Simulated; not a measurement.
# GeS4EuLi2, PBE +U: a self-consistent calculation at fixed positions

Program: an electronic-structure code (development build), plane waves with its own PAW datasets. The cell is a known structure type with other elements put in, at an estimated volume. It was generated, and needn't be a real material.

## Input

Lengths are in Å, energies in eV and positions fractional. Keys for the starting density, mixing and convergence are left out.

```yaml
crystal:
  lattice:
    - [-3.28075141, 3.28075141, 3.88705297]
    - [3.28075141, -3.28075141, 3.88705297]
    - [3.28075141, 3.28075141, -3.88705297]
  atoms:
    - { symbol: Ge, position: [0.5, 0.5, 0.0] }
    - { symbol: S, position: [0.14205, 0.53335, 0.0] }
    - { symbol: S, position: [0.46665, 0.46665, 0.6087] }
    - { symbol: S, position: [0.53335, 0.14205, 0.0] }
    - { symbol: S, position: [0.85795, 0.85795, 0.3913] }
    - { symbol: Eu, position: [0.0, 0.0, 0.0] }
    - { symbol: Li, position: [0.75, 0.25, 0.5] }
    - { symbol: Li, position: [0.25, 0.75, 0.5] }
kpoints:
  mp_grid: { grid: [4, 4, 4], shift: [0.5, 0.5, 0.5] }
magnetization:
  spin_polarized: true
scf:
  occupations: { method: fermi_dirac, width: 0.0425 }
hamiltonian:
  pseudopotentials: { kind: paw }
  xc: pbe
  hubbard:
    projectors: all-electron-ortho-atomic
    sites: [{ species: Eu, l: f, u_eff: 6.35 }]
basis:
  ecutwfc: 420
```

## Result

- Free energy: -17088.7825 eV per cell, -2136.0978 eV per atom (its zero depends on the PAW datasets)
- Energy extrapolated to zero smearing: -17088.7825 eV per cell
- Valence electrons: 61
- k-points at the start of the run: 11
- Spin: collinear
- Total spin moment of the cell: about 7.0 μB

Electrons near each atom are the smooth valence density's integral over a sphere (radii in Å: Ge 1.40, S 1.32, Eu 1.40, Li 1.40). The spheres may overlap, only waves up to 11 Å⁻¹ are summed, and the values aren't ionic charges. The spin moments are the program's own, from other spheres that don't overlap.

| Atom | Electrons | Spin moment, μB |
|---|---|---|
| Ge 1 | 13.46 | 0.00 |
| S 2 | 5.41 | -0.01 |
| S 3 | 5.41 | -0.01 |
| S 4 | 5.41 | -0.01 |
| S 5 | 5.41 | -0.01 |
| Eu 6 | 14.78 | 6.91 |
| Li 7 | 2.81 | 0.00 |
| Li 8 | 2.81 | 0.00 |

Eigenvalues of the Hubbard occupation matrices (spin up; spin down):

- Eu 6 4f: 0.99 1.00 1.00 1.00 1.00 1.00 1.00; 0.00 0.00 0.00 0.00 0.00 0.00 0.00

Long-wave Fourier components of the smooth valence density, as its integral over the cell times exp(-iG·r), in electrons:

| h k l | d, Å | Re | Im |
|---|---|---|---|
| 0 1 0 | 5.014 | -1.64 | 0.00 |
| 0 1 -1 | 5.014 | -1.64 | 0.00 |
| 1 0 0 | 5.014 | -1.64 | 0.00 |
| 1 0 -1 | 5.014 | -1.64 | 0.00 |
| 0 0 1 | 4.640 | 21.9 | 0.00 |
| 1 -1 0 | 4.640 | 21.9 | 0.00 |
| 1 1 -1 | 3.887 | 11.6 | 0.00 |
| 1 -1 1 | 3.281 | 14.9 | 0.00 |
| 1 -1 -1 | 3.281 | 14.9 | 0.00 |
| 0 2 -1 | 2.980 | 22.5 | -8.42 |
| 1 1 0 | 2.980 | 22.5 | 8.42 |
| 1 1 -2 | 2.980 | 22.5 | 8.42 |
| 2 0 -1 | 2.980 | 22.5 | -8.42 |
| 0 1 -2 | 2.745 | 1.22 | -4.68 |

A later search on this cell and these settings reached a state 4.4 meV per atom lower, so the state above isn't the ground state.
